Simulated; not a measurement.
# Cr4O6, PBEsol: a self-consistent calculation at fixed positions

Program: an electronic-structure code (development build), plane waves with its own PAW datasets. The cell matches entry 1011067 of the Crystallography Open Database, at 1.000 times its volume per atom.

## Input

Lengths are in Å, energies in eV and positions fractional. Keys for the starting density, mixing and convergence are left out.

```yaml
crystal:
  lattice:
    - [5.35, 0.0, 0.0]
    - [3.06863, 4.38246, 0.0]
    - [3.06863, 1.59743, 4.08096]
  atoms:
    - { symbol: Cr, position: [0.1, 0.1, 0.1], spin: 3.0 }
    - { symbol: Cr, position: [0.4, 0.4, 0.4], spin: -3.0 }
    - { symbol: Cr, position: [0.9, 0.9, 0.9], spin: 3.0 }
    - { symbol: Cr, position: [0.6, 0.6, 0.6], spin: -3.0 }
    - { symbol: O, position: [0.7, 0.8, 0.25] }
    - { symbol: O, position: [0.25, 0.7, 0.8] }
    - { symbol: O, position: [0.8, 0.25, 0.7] }
    - { symbol: O, position: [0.3, 0.2, 0.75] }
    - { symbol: O, position: [0.75, 0.3, 0.2] }
    - { symbol: O, position: [0.2, 0.75, 0.3] }
kpoints:
  mp_grid: { grid: [5, 5, 5], shift: [0.5, 0.5, 0.5] }
magnetization:
  spin_polarized: true
scf:
  occupations: { method: gaussian, width: 0.0413 }
hamiltonian:
  pseudopotentials: { kind: paw }
  xc: pbesol
basis:
  ecutwfc: 420
```

## Result

- Free energy: -16737.3928 eV per cell, -1673.7393 eV per atom (its zero depends on the PAW datasets)
- Energy extrapolated to zero smearing: -16737.3910 eV per cell
- Valence electrons: 92
- k-points at the start of the run: 23
- Spin: collinear, with every site's spin moment under 0.01 μB

Electrons near each atom are the smooth valence density's integral over a sphere (radii in Å: Cr 1.40, O 0.95). The spheres may overlap, only waves up to 11 Å⁻¹ are summed, and the values aren't ionic charges.

| Atom | Electrons |
|---|---|
| Cr 1 | 18.84 |
| Cr 2 | 18.84 |
| Cr 3 | 18.84 |
| Cr 4 | 18.84 |
| O 5 | 6.53 |
| O 6 | 6.53 |
| O 7 | 6.53 |
| O 8 | 6.53 |
| O 9 | 6.53 |
| O 10 | 6.53 |

Long-wave Fourier components of the smooth valence density, as its integral over the cell times exp(-iG·r), in electrons:

| h k l | d, Å | Re | Im |
|---|---|---|---|
| 0 1 1 | 3.620 | 21.8 | 0.00 |
| 1 0 1 | 3.620 | 21.8 | 0.00 |
| 1 1 0 | 3.620 | 21.8 | 0.00 |
| 1 2 1 | 2.659 | -35.1 | 0.00 |
| 1 1 2 | 2.659 | -35.1 | 0.00 |
| 2 1 1 | 2.659 | -35.1 | 0.00 |
| 1 0 -1 | 2.470 | 24.6 | 0.00 |
| 1 -1 0 | 2.470 | 24.6 | 0.00 |
| 0 1 -1 | 2.470 | 24.6 | 0.00 |
| 2 2 2 | 2.263 | -45.4 | 0.00 |
| 0 1 2 | 2.168 | -8.19 | 0.00 |
| 0 2 1 | 2.168 | 8.19 | 0.00 |
| 1 0 2 | 2.168 | 8.19 | 0.00 |
| 1 2 0 | 2.168 | -8.19 | 0.00 |

This state isn't known to be the ground state.
